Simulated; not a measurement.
# Be10Au2, a composed functional: a self-consistent calculation at fixed positions

Program: an electronic-structure code (development build), plane waves with its own PAW datasets. The cell is strained, with displaced atoms. It was generated, and needn't be a real material.

## Input

Lengths are in Å, energies in eV and positions fractional. Keys for the starting density, mixing and convergence are left out.

```yaml
crystal:
  lattice:
    - [-2.844898, 6.213693, 3.140098]
    - [2.897315, -0.020255, 3.233025]
    - [2.875246, 3.121114, 0.001813]
  atoms:
    - { symbol: Be, position: [0.332427, 0.884457, 0.670844] }
    - { symbol: Be, position: [0.824007, 0.438751, 0.628075] }
    - { symbol: Be, position: [0.089227, 0.750478, 0.616542] }
    - { symbol: Be, position: [0.593751, 0.167476, 0.56662] }
    - { symbol: Be, position: [0.314746, 0.928716, 0.114155] }
    - { symbol: Be, position: [0.784555, 0.428406, 0.098169] }
    - { symbol: Be, position: [0.316372, 0.467202, 0.650788] }
    - { symbol: Be, position: [0.807282, 0.972006, 0.580253] }
    - { symbol: Au, position: [0.000724, 0.946887, 0.999452] }
    - { symbol: Au, position: [0.498013, 0.45066, 0.944056] }
    - { symbol: Be, position: [0.10252, 0.350966, 0.225369] }
    - { symbol: Be, position: [0.64717, 0.871531, 0.297722] }
kpoints:
  mp_grid: { grid: [3, 5, 5], shift: [0.5, 0.0, 0.5] }
magnetization:
  spin_polarized: false
scf:
  occupations: { method: fermi_dirac, width: 0.0186 }
  lower_state_search: "off"
hamiltonian:
  pseudopotentials: { kind: paw }
  xc: { exchange: { b88: 0.85, rpbe: 0.15 }, correlation: pbe }
basis:
  ecutwfc: 420
```

## Result

- Free energy: -27302.5224 eV per cell, -2275.2102 eV per atom (its zero depends on the PAW datasets)
- Energy extrapolated to zero smearing: -27302.5207 eV per cell
- Valence electrons: 58
- k-points at the start of the run: 38
- Spin: not polarised

Electrons near each atom are the smooth valence density's integral over a sphere (radii in Å: Be 1.31, Au 1.40). The spheres may overlap, only waves up to 11 Å⁻¹ are summed, and the values aren't ionic charges.

| Atom | Electrons |
|---|---|
| Be 1 | 2.63 |
| Be 2 | 2.42 |
| Be 3 | 2.70 |
| Be 4 | 2.68 |
| Be 5 | 2.34 |
| Be 6 | 2.47 |
| Be 7 | 2.57 |
| Be 8 | 2.52 |
| Au 9 | 18.21 |
| Au 10 | 18.26 |
| Be 11 | 1.91 |
| Be 12 | 2.14 |

Long-wave Fourier components of the smooth valence density, as its integral over the cell times exp(-iG·r), in electrons:

| h k l | d, Å | Re | Im |
|---|---|---|---|
| 1 0 0 | 6.987 | -0.13 | 0.25 |
| 0 1 0 | 3.849 | 0.38 | 0.63 |
| 1 0 1 | 3.750 | 1.79 | -5.89 |
| 1 -1 0 | 3.562 | 22.2 | -8.51 |
| 1 1 1 | 3.535 | 20.6 | 11.6 |
| 0 1 1 | 3.533 | 0.66 | -4.36 |
| 0 0 1 | 3.528 | 23.0 | 5.51 |
| 2 0 0 | 3.494 | 23.3 | 0.71 |
| 1 1 0 | 3.208 | 23.2 | 7.74 |
| 2 0 1 | 3.119 | 21.7 | 4.57 |
| 2 1 1 | 2.876 | 2.09 | -2.33 |
| 1 -1 -1 | 2.873 | 19.0 | -10.7 |
| 1 0 -1 | 2.767 | 0.33 | 3.07 |
| 2 -1 0 | 2.762 | 0.08 | -0.74 |

This state isn't known to be the ground state.
